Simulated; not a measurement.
# Pd2Cu2S10Rb2, r2SCAN: a self-consistent calculation at fixed positions

Program: an electronic-structure code (development build), plane waves with its own PAW datasets. The cell is a known structure type with other elements put in, at an estimated volume. It was generated, and needn't be a real material.

## Input

Lengths are in Å, energies in eV and positions fractional. Keys for the starting density, mixing and convergence are left out.

```yaml
crystal:
  lattice:
    - [5.918879, 0.0, 0.0]
    - [0.0, 6.878698, 0.0]
    - [-1.810516, 0.0, 8.317706]
  atoms:
    - { symbol: Pd, position: [0.5, 0.0, 0.5] }
    - { symbol: Pd, position: [0.5, 0.5, 0.5] }
    - { symbol: Cu, position: [0.1108, 0.25, 0.6099] }
    - { symbol: Cu, position: [0.8892, 0.75, 0.3901] }
    - { symbol: S, position: [0.724, 0.25, 0.6359] }
    - { symbol: S, position: [0.276, 0.75, 0.3641] }
    - { symbol: S, position: [0.7088, 0.25, 0.8933] }
    - { symbol: S, position: [0.2912, 0.75, 0.1067] }
    - { symbol: S, position: [0.0432, 0.75, 0.6597] }
    - { symbol: S, position: [0.9568, 0.25, 0.3403] }
    - { symbol: S, position: [0.3115, 0.9874, 0.7129] }
    - { symbol: S, position: [0.6885, 0.4874, 0.2871] }
    - { symbol: S, position: [0.6885, 0.0126, 0.2871] }
    - { symbol: S, position: [0.3115, 0.5126, 0.7129] }
    - { symbol: Rb, position: [0.2553, 0.25, 0.0493] }
    - { symbol: Rb, position: [0.7447, 0.75, 0.9507] }
kpoints:
  mp_grid: { grid: [3, 3, 2], shift: [0.0, 0.5, 0.5] }
magnetization:
  spin_polarized: false
scf:
  occupations: { method: fermi_dirac }
  lower_state_search: "off"
hamiltonian:
  pseudopotentials: { kind: paw }
  xc: r2scan
basis:
  ecutwfc: 500
```

## Result

- Free energy: -42855.8085 eV per cell, -2678.4880 eV per atom (its zero depends on the PAW datasets)
- Energy extrapolated to zero smearing: -42855.8079 eV per cell
- Valence electrons: 152
- k-points at the start of the run: 6
- Spin: not polarised

Electrons near each atom are the smooth valence density's integral over a sphere (radii in Å: Pd 1.40, Cu 1.40, S 1.32, Rb 1.40). The spheres may overlap, only waves up to 11 Å⁻¹ are summed, and the values aren't ionic charges.

| Atom | Electrons |
|---|---|
| Pd 1 | 17.59 |
| Pd 2 | 17.59 |
| Cu 3 | 18.88 |
| Cu 4 | 18.88 |
| S 5 | 5.50 |
| S 6 | 5.50 |
| S 7 | 5.24 |
| S 8 | 5.24 |
| S 9 | 5.31 |
| S 10 | 5.31 |
| S 11 | 5.40 |
| S 12 | 5.40 |
| S 13 | 5.40 |
| S 14 | 5.40 |
| Rb 15 | 7.49 |
| Rb 16 | 7.49 |

Long-wave Fourier components of the smooth valence density, as its integral over the cell times exp(-iG·r), in electrons:

| h k l | d, Å | Re | Im |
|---|---|---|---|
| 0 0 1 | 8.318 | -55.9 | 0.00 |
| 1 0 0 | 5.784 | -7.39 | 0.00 |
| 1 0 -1 | 5.307 | -10.1 | 0.00 |
| 0 1 1 | 5.301 | 21.5 | 0.00 |
| 0 1 -1 | 5.301 | -21.5 | 0.00 |
| 1 1 0 | 4.427 | -14.2 | 0.00 |
| 1 -1 0 | 4.427 | 14.2 | 0.00 |
| 1 0 1 | 4.336 | 20.6 | 0.00 |
| 1 1 -1 | 4.202 | -3.41 | 0.00 |
| 1 -1 -1 | 4.202 | 3.41 | 0.00 |
| 0 0 2 | 4.159 | 27.9 | 0.00 |
| 1 0 -2 | 3.779 | 12.6 | 0.00 |
| 1 1 1 | 3.668 | 14.1 | 0.00 |
| 1 -1 1 | 3.668 | -14.1 | 0.00 |

This state isn't known to be the ground state.
